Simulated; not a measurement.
# Ga4Na4P8K8, a composed functional: a self-consistent calculation at fixed positions

Program: an electronic-structure code (development build), plane waves with its own PAW datasets. The cell is a slab in vacuum. It was generated, and needn't be a real material.

## Input

Lengths are in Å, energies in eV and positions fractional. Keys for the starting density, mixing and convergence are left out.

```yaml
crystal:
  lattice:
    - [6.528277, 0.0, 0.0]
    - [3.395011, -8.084599, 0.0]
    - [0.0, 0.0, 28.34443521]
  atoms:
    - { symbol: Ga, position: [0.502272, 0.970124, 0.31602713] }
    - { symbol: Ga, position: [0.692151, 0.617228, 0.52434829] }
    - { symbol: Ga, position: [0.590231, 0.796317, 0.4191455] }
    - { symbol: Ga, position: [0.767197, 0.462883, 0.63410784] }
    - { symbol: Na, position: [0.100894, 0.787683, 0.4190788] }
    - { symbol: Na, position: [0.286025, 0.437575, 0.62640164] }
    - { symbol: Na, position: [0.008301, 0.956999, 0.31434693] }
    - { symbol: Na, position: [0.198701, 0.614887, 0.5292072] }
    - { symbol: P, position: [0.6873, 0.035619, 0.38447169] }
    - { symbol: P, position: [0.863126, 0.678841, 0.59514541] }
    - { symbol: P, position: [0.438164, 0.710712, 0.34822453] }
    - { symbol: P, position: [0.592582, 0.388734, 0.55857636] }
    - { symbol: P, position: [0.928579, 0.554151, 0.45480197] }
    - { symbol: P, position: [0.071397, 0.208301, 0.66130342] }
    - { symbol: P, position: [0.374765, 0.847317, 0.49251633] }
    - { symbol: P, position: [0.538382, 0.522012, 0.7001175] }
    - { symbol: K, position: [0.522385, 0.413508, 0.4357733] }
    - { symbol: K, position: [0.700083, 0.072417, 0.64405975] }
    - { symbol: K, position: [0.595286, 0.337338, 0.2998825] }
    - { symbol: K, position: [0.750675, 0.002644, 0.50850377] }
    - { symbol: K, position: [0.147195, 0.170049, 0.40514178] }
    - { symbol: K, position: [0.320286, 0.8395, 0.61205698] }
    - { symbol: K, position: [0.971843, 0.578629, 0.32820706] }
    - { symbol: K, position: [0.115256, 0.258008, 0.5408502] }
kpoints:
  mp_grid: { grid: [3, 3, 1], shift: [0.5, 0.5, 0.0] }
magnetization:
  spin_polarized: false
scf:
  occupations: { method: gaussian, width: 0.0167 }
  lower_state_search: "off"
hamiltonian:
  pseudopotentials: { kind: paw }
  xc: { exchange: r2scan, correlation: pbesol }
efield:
  axis: 3
  dipole_correction: true
basis:
  ecutwfc: 500
```

## Result

- Free energy: -39610.4816 eV per cell, -1650.4367 eV per atom (its zero depends on the PAW datasets)
- Energy extrapolated to zero smearing: -39610.4806 eV per cell
- Valence electrons: 200
- k-points at the start of the run: 5
- Spin: not polarised

Electrons near each atom are the smooth valence density's integral over a sphere (radii in Å: Ga 1.40, Na 1.40, P 1.39, K 1.40). The spheres may overlap, only waves up to 11 Å⁻¹ are summed, and the values aren't ionic charges.

| Atom | Electrons |
|---|---|
| Ga 1 | 11.81 |
| Ga 2 | 12.08 |
| Ga 3 | 11.95 |
| Ga 4 | 12.09 |
| Na 5 | 8.33 |
| Na 6 | 8.34 |
| Na 7 | 8.27 |
| Na 8 | 8.39 |
| P 9 | 4.48 |
| P 10 | 4.49 |
| P 11 | 4.43 |
| P 12 | 4.49 |
| P 13 | 4.47 |
| P 14 | 4.18 |
| P 15 | 4.50 |
| P 16 | 4.08 |
| K 17 | 7.84 |
| K 18 | 7.83 |
| K 19 | 7.82 |
| K 20 | 7.83 |
| K 21 | 7.83 |
| K 22 | 7.83 |
| K 23 | 7.82 |
| K 24 | 7.85 |

Long-wave Fourier components of the smooth valence density, as its integral over the cell times exp(-iG·r), in electrons:

| h k l | d, Å | Re | Im |
|---|---|---|---|
| 0 0 1 | 28.344 | -146 | -15.7 |
| 0 0 2 | 14.172 | 35.5 | 7.73 |
| 0 0 3 | 9.448 | 34.8 | 13.5 |
| 0 1 0 | 8.085 | -11.5 | 19.1 |
| 0 1 1 | 7.774 | 25.7 | -44.6 |
| 0 1 -1 | 7.774 | -0.50 | 6.21 |
| 0 0 4 | 7.086 | -29.2 | -17.2 |
| 0 1 2 | 7.022 | -31.7 | 46.4 |
| 0 1 -2 | 7.022 | 3.99 | -11.6 |
| 0 1 3 | 6.143 | 22.0 | -24.3 |
| 0 1 -3 | 6.143 | 0.16 | 1.93 |
| 1 1 0 | 6.087 | -2.43 | -12.7 |
| 1 0 0 | 6.019 | -16.3 | 17.1 |
| 1 1 1 | 5.951 | 11.4 | 18.2 |

This state isn't known to be the ground state.
